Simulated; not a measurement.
# SrAs2Pb4, r2SCAN: a self-consistent calculation at fixed positions

Program: an electronic-structure code (development build), plane waves with its own PAW datasets. The cell is a known structure type with other elements put in, at an estimated volume. It was generated, and needn't be a real material.

## Input

Lengths are in Å, energies in eV and positions fractional. Keys for the starting density, mixing and convergence are left out.

```yaml
crystal:
  lattice:
    - [2.482548, 4.299893, 0.0]
    - [-2.482548, 4.299893, 0.0]
    - [0.0, -2.866596, 9.234783]
  atoms:
    - { symbol: Sr, position: [0.0, 0.0, 0.0] }
    - { symbol: As, position: [0.2474, 0.2474, 0.7422] }
    - { symbol: As, position: [0.7526, 0.7526, 0.2578] }
    - { symbol: Pb, position: [0.1434, 0.1434, 0.4302] }
    - { symbol: Pb, position: [0.8566, 0.8566, 0.5698] }
    - { symbol: Pb, position: [0.4385, 0.4385, 0.3155] }
    - { symbol: Pb, position: [0.5615, 0.5615, 0.6845] }
kpoints:
  mp_grid: { grid: [4, 4, 2], shift: [0.0, 0.0, 0.5] }
magnetization:
  spin_polarized: false
scf:
  occupations: { method: gaussian, width: 0.0132 }
  lower_state_search: "off"
hamiltonian:
  pseudopotentials: { kind: paw }
  xc: r2scan
basis:
  ecutwfc: 500
```

## Result

- Free energy: -60966.9178 eV per cell, -8709.5597 eV per atom (its zero depends on the PAW datasets)
- Energy extrapolated to zero smearing: -60966.9165 eV per cell
- Valence electrons: 96
- k-points at the start of the run: 10
- Spin: not polarised

Electrons near each atom are the smooth valence density's integral over a sphere (radii in Å: Sr 1.40, As 1.40, Pb 1.40). The spheres may overlap, only waves up to 11 Å⁻¹ are summed, and the values aren't ionic charges.

| Atom | Electrons |
|---|---|
| Sr 1 | 7.90 |
| As 2 | 14.03 |
| As 3 | 14.03 |
| Pb 4 | 12.15 |
| Pb 5 | 12.15 |
| Pb 6 | 12.12 |
| Pb 7 | 12.12 |

Long-wave Fourier components of the smooth valence density, as its integral over the cell times exp(-iG·r), in electrons:

| h k l | d, Å | Re | Im |
|---|---|---|---|
| 0 0 1 | 9.235 | -26.3 | 0.00 |
| 0 0 2 | 4.617 | -19.1 | 0.00 |
| 1 0 0 | 4.249 | 0.52 | 0.00 |
| 1 1 -1 | 4.249 | 0.54 | 0.00 |
| 0 1 0 | 4.249 | 0.52 | 0.00 |
| 1 0 -1 | 4.107 | -8.34 | 0.00 |
| 1 1 0 | 4.107 | -8.34 | 0.00 |
| 0 1 -1 | 4.107 | -8.34 | 0.00 |
| 1 0 1 | 3.653 | 12.6 | 0.00 |
| 1 1 -2 | 3.653 | 12.6 | 0.00 |
| 0 1 1 | 3.653 | 12.6 | 0.00 |
| 1 0 -2 | 3.397 | 9.37 | 0.00 |
| 1 1 1 | 3.397 | 9.37 | 0.00 |
| 0 1 -2 | 3.397 | 9.37 | 0.00 |

This state isn't known to be the ground state.
